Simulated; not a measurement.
# PdLa2I6, PBE: a self-consistent calculation at fixed positions

Program: an electronic-structure code (development build), plane waves with its own PAW datasets. The cell is a known structure type with other elements put in, at an estimated volume. It was generated, and needn't be a real material.

## Input

Lengths are in Å, energies in eV and positions fractional. Keys for the starting density, mixing and convergence are left out.

```yaml
crystal:
  lattice:
    - [0.0, 5.47316, 5.47316]
    - [5.47316, 0.0, 5.47316]
    - [5.47316, 5.47316, 0.0]
  atoms:
    - { symbol: Pd, position: [0.0, 0.0, 0.0] }
    - { symbol: La, position: [0.25, 0.25, 0.25] }
    - { symbol: La, position: [0.75, 0.75, 0.75] }
    - { symbol: I, position: [0.76201, 0.23799, 0.23799] }
    - { symbol: I, position: [0.23799, 0.76201, 0.23799] }
    - { symbol: I, position: [0.23799, 0.76201, 0.76201] }
    - { symbol: I, position: [0.76201, 0.23799, 0.76201] }
    - { symbol: I, position: [0.23799, 0.23799, 0.76201] }
    - { symbol: I, position: [0.76201, 0.76201, 0.23799] }
kpoints:
  mp_grid: { grid: [3, 3, 3], shift: [0.0, 0.0, 0.0] }
magnetization:
  spin_polarized: false
scf:
  occupations: { method: gaussian, width: 0.1576 }
  lower_state_search: "off"
hamiltonian:
  pseudopotentials: { kind: paw }
  xc: pbe
basis:
  ecutwfc: 420
```

## Result

- Free energy: -64555.3412 eV per cell, -7172.8157 eV per atom (its zero depends on the PAW datasets)
- Energy extrapolated to zero smearing: -64555.2276 eV per cell
- Valence electrons: 142
- k-points at the start of the run: 4
- Spin: not polarised

Electrons near each atom are the smooth valence density's integral over a sphere (radii in Å: Pd 1.40, La 1.40, I 1.40). The spheres may overlap, only waves up to 11 Å⁻¹ are summed, and the values aren't ionic charges.

| Atom | Electrons |
|---|---|
| Pd 1 | 17.67 |
| La 2 | 8.05 |
| La 3 | 8.05 |
| I 4 | 15.13 |
| I 5 | 15.13 |
| I 6 | 15.13 |
| I 7 | 15.13 |
| I 8 | 15.13 |
| I 9 | 15.13 |

Long-wave Fourier components of the smooth valence density, as its integral over the cell times exp(-iG·r), in electrons:

| h k l | d, Å | Re | Im |
|---|---|---|---|
| 0 1 0 | 6.320 | 22.8 | 0.00 |
| 1 0 0 | 6.320 | 22.8 | 0.00 |
| 1 1 1 | 6.320 | 22.8 | 0.00 |
| 0 0 1 | 6.320 | 22.8 | 0.00 |
| 0 1 1 | 5.473 | 29.6 | 0.00 |
| 1 0 1 | 5.473 | 29.6 | 0.00 |
| 1 1 0 | 5.473 | 29.6 | 0.00 |
| 0 1 -1 | 3.870 | 1.00 | 0.00 |
| 1 0 -1 | 3.870 | 1.00 | 0.00 |
| 1 1 2 | 3.870 | 1.00 | 0.00 |
| 1 2 1 | 3.870 | 1.00 | 0.00 |
| 1 -1 0 | 3.870 | 1.00 | 0.00 |
| 2 1 1 | 3.870 | 1.00 | 0.00 |
| 2 2 1 | 3.300 | 10.9 | 0.00 |

This state isn't known to be the ground state.
